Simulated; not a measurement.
# P2Fe2Se6, r2SCAN: a self-consistent calculation at fixed positions

Program: an electronic-structure code (development build), plane waves with its own PAW datasets. The cell is a slab in vacuum. It was generated, and needn't be a real material.

## Input

Lengths are in Å, energies in eV and positions fractional. Keys for the starting density, mixing and convergence are left out.

```yaml
crystal:
  lattice:
    - [6.137195, 0.0, 0.0]
    - [3.037879, 6.797875, 0.0]
    - [0.0, 0.0, 13.102932]
  atoms:
    - { symbol: P, position: [0.434363, 0.667031, 0.032883] }
    - { symbol: Fe, position: [0.0151, 0.431764, 0.121975] }
    - { symbol: Fe, position: [0.591301, 0.368066, 0.261775] }
    - { symbol: Se, position: [0.025745, 0.745009, 0.016283] }
    - { symbol: Se, position: [0.578483, 0.637401, 0.152352] }
    - { symbol: Se, position: [0.136308, 0.563075, 0.281148] }
    - { symbol: P, position: [0.211492, 0.168016, 0.35759] }
    - { symbol: Se, position: [0.607142, 0.033447, 0.360617] }
    - { symbol: Se, position: [0.01947, 0.110144, 0.228845] }
    - { symbol: Se, position: [0.558678, 0.131194, 0.113686] }
kpoints:
  mp_grid: { grid: [3, 3, 1], shift: [0.5, 0.5, 0.0] }
magnetization:
  spin_polarized: false
scf:
  occupations: { method: fermi_dirac }
  lower_state_search: "off"
hamiltonian:
  pseudopotentials: { kind: paw }
  xc: r2scan
basis:
  ecutwfc: 500
```

## Result

- Free energy: -43349.4618 eV per cell, -4334.9462 eV per atom (its zero depends on the PAW datasets)
- Energy extrapolated to zero smearing: -43349.3059 eV per cell
- Valence electrons: 138
- k-points at the start of the run: 5
- Spin: not polarised

Electrons near each atom are the smooth valence density's integral over a sphere (radii in Å: P 1.39, Fe 1.40, Se 1.40). The spheres may overlap, only waves up to 11 Å⁻¹ are summed, and the values aren't ionic charges.

| Atom | Electrons |
|---|---|
| P 1 | 5.51 |
| Fe 2 | 15.11 |
| Fe 3 | 15.27 |
| Se 4 | 14.85 |
| Se 5 | 15.69 |
| Se 6 | 14.81 |
| P 7 | 4.44 |
| Se 8 | 14.94 |
| Se 9 | 15.06 |
| Se 10 | 14.72 |

Long-wave Fourier components of the smooth valence density, as its integral over the cell times exp(-iG·r), in electrons:

| h k l | d, Å | Re | Im |
|---|---|---|---|
| 0 0 1 | 13.103 | 37.1 | -98.4 |
| 0 1 0 | 6.798 | -11.3 | -8.80 |
| 0 0 2 | 6.551 | -29.9 | -25.3 |
| 0 1 1 | 6.034 | -34.4 | 24.3 |
| 0 1 -1 | 6.034 | 4.11 | 3.62 |
| 1 0 0 | 5.603 | 0.27 | 7.23 |
| 1 1 0 | 5.584 | -3.56 | 21.9 |
| 1 0 1 | 5.152 | 17.8 | 5.68 |
| 1 0 -1 | 5.152 | 4.12 | -4.07 |
| 1 1 1 | 5.137 | 9.29 | 0.34 |
| 1 1 -1 | 5.137 | -6.99 | 1.40 |
| 0 1 2 | 4.717 | 10.5 | 43.2 |
| 0 1 -2 | 4.717 | 9.22 | 7.26 |
| 0 0 3 | 4.368 | 5.14 | -1.76 |

This state isn't known to be the ground state.
